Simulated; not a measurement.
# Mg2, PBE: a self-consistent calculation at fixed positions

Program: an electronic-structure code (development build), plane waves with its own PAW datasets. The cell is a known structure type with other elements put in, at an estimated volume. It was generated, and needn't be a real material.

## Input

Lengths are in Å, energies in eV and positions fractional. Keys for the starting density, mixing and convergence are left out.

```yaml
crystal:
  lattice:
    - [2.77514, 0.0, 0.0]
    - [-1.38757, 2.403344, 0.0]
    - [0.0, 0.0, 5.151656]
  atoms:
    - { symbol: Mg, position: [0.33333, 0.66667, 0.25] }
    - { symbol: Mg, position: [0.66666, 0.33333, 0.75] }
kpoints:
  mp_grid: { grid: [7, 7, 4], shift: [0.0, 0.0, 0.0] }
magnetization:
  spin_polarized: false
scf:
  occupations: { method: gaussian, width: 0.2702 }
  lower_state_search: "off"
hamiltonian:
  pseudopotentials: { kind: paw }
  xc: pbe
basis:
  ecutwfc: 420
```

## Result

- Free energy: -3846.9663 eV per cell, -1923.4832 eV per atom (its zero depends on the PAW datasets)
- Energy extrapolated to zero smearing: -3846.9520 eV per cell
- Valence electrons: 20
- k-points at the start of the run: 24
- Spin: not polarised

Electrons near each atom are the smooth valence density's integral over a sphere (radii in Å: Mg 1.40). The spheres may overlap, only waves up to 11 Å⁻¹ are summed, and the values aren't ionic charges.

| Atom | Electrons |
|---|---|
| Mg 1 | 9.20 |
| Mg 2 | 9.20 |

Long-wave Fourier components of the smooth valence density, as its integral over the cell times exp(-iG·r), in electrons:

| h k l | d, Å | Re | Im |
|---|---|---|---|
| 0 0 2 | 2.576 | -13.2 | 0.00 |
| 0 1 0 | 2.403 | -6.35 | 0.00 |
| 1 0 0 | 2.403 | -6.35 | 0.00 |
| 1 -1 0 | 2.403 | -6.35 | 0.00 |
| 0 1 1 | 2.178 | 10.4 | 0.00 |
| 0 1 -1 | 2.178 | -10.4 | 0.00 |
| 1 0 1 | 2.178 | -10.4 | 0.00 |
| 1 0 -1 | 2.178 | 10.4 | 0.00 |
| 1 -1 1 | 2.178 | 10.4 | 0.00 |
| 1 -1 -1 | 2.178 | -10.4 | 0.00 |
| 0 1 2 | 1.757 | 5.29 | 0.00 |
| 0 1 -2 | 1.757 | 5.29 | 0.00 |
| 1 0 2 | 1.757 | 5.29 | 0.00 |
| 1 0 -2 | 1.757 | 5.29 | 0.00 |

This state isn't known to be the ground state.
